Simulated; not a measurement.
# Sm2B8Sn2K2, a composed functional: a self-consistent calculation at fixed positions

Program: an electronic-structure code (development build), plane waves with its own PAW datasets. The cell is a known structure type with other elements put in, then strained and with its atoms displaced. It was generated, and needn't be a real material.

## Input

Lengths are in Å, energies in eV and positions fractional. Keys for the starting density, mixing and convergence are left out.

```yaml
crystal:
  lattice:
    - [6.085858, -0.011565, -0.01887]
    - [-0.011939, 5.977999, -0.212436]
    - [-2.541183, -0.253729, 7.24788]
  atoms:
    - { symbol: Sm, position: [0.301741, 0.272401, 0.456264] }
    - { symbol: Sm, position: [0.742492, 0.819777, 0.562016] }
    - { symbol: B, position: [0.496296, 0.050359, 0.709623] }
    - { symbol: B, position: [0.515796, 0.536996, 0.295809] }
    - { symbol: B, position: [0.566753, 0.514645, 0.724847] }
    - { symbol: B, position: [0.452361, 0.997405, 0.283997] }
    - { symbol: Sn, position: [0.308997, 0.774764, 0.693348] }
    - { symbol: Sn, position: [0.732766, 0.266087, 0.309438] }
    - { symbol: B, position: [0.926131, 0.248549, 0.155478] }
    - { symbol: B, position: [0.090299, 0.791715, 0.861911] }
    - { symbol: B, position: [0.077946, 0.702071, 0.431167] }
    - { symbol: B, position: [0.933193, 0.235915, 0.601271] }
    - { symbol: K, position: [0.759716, 0.794434, 0.053931] }
    - { symbol: K, position: [0.22732, 0.295824, 0.940085] }
kpoints:
  mp_grid: { grid: [3, 3, 3], shift: [0.5, 0.0, 0.5] }
magnetization:
  spin_polarized: false
scf:
  occupations: { method: gaussian, width: 0.1022 }
  lower_state_search: standard
hamiltonian:
  pseudopotentials: { kind: paw }
  xc: { exchange: r2scan, correlation: pbe }
basis:
  ecutwfc: 500
```

## Result

- Free energy: -32894.6157 eV per cell, -2349.6154 eV per atom (its zero depends on the PAW datasets)
- Energy extrapolated to zero smearing: -32894.5871 eV per cell
- Valence electrons: 102
- k-points at the start of the run: 14
- Spin: not polarised

Electrons near each atom are the smooth valence density's integral over a sphere (radii in Å: Sm 1.40, B 1.15, Sn 1.40, K 1.40). The spheres may overlap, only waves up to 11 Å⁻¹ are summed, and the values aren't ionic charges.

| Atom | Electrons |
|---|---|
| Sm 1 | 13.93 |
| Sm 2 | 13.89 |
| B 3 | 2.73 |
| B 4 | 2.50 |
| B 5 | 2.42 |
| B 6 | 2.42 |
| Sn 7 | 13.02 |
| Sn 8 | 12.97 |
| B 9 | 2.59 |
| B 10 | 2.38 |
| B 11 | 2.47 |
| B 12 | 2.37 |
| K 13 | 7.94 |
| K 14 | 7.94 |

Long-wave Fourier components of the smooth valence density, as its integral over the cell times exp(-iG·r), in electrons:

| h k l | d, Å | Re | Im |
|---|---|---|---|
| 0 0 1 | 7.226 | -24.3 | 2.22 |
| 0 1 0 | 5.967 | 4.51 | -1.34 |
| 1 0 0 | 5.735 | -9.63 | 1.55 |
| 1 0 -1 | 5.471 | -8.06 | 0.97 |
| 0 1 -1 | 4.771 | 20.7 | -2.66 |
| 0 1 1 | 4.448 | -24.9 | 5.76 |
| 1 -1 0 | 4.192 | 9.71 | 6.08 |
| 1 1 -1 | 4.089 | -2.21 | -2.28 |
| 1 1 0 | 4.079 | -10.2 | 5.44 |
| 1 -1 -1 | 3.978 | 4.44 | -0.41 |
| 1 0 1 | 3.901 | 22.2 | -1.75 |
| 1 0 -2 | 3.658 | -3.28 | -1.53 |
| 0 0 2 | 3.613 | 5.08 | -1.27 |
| 1 -1 1 | 3.354 | -4.45 | 1.79 |

This state isn't known to be the ground state.
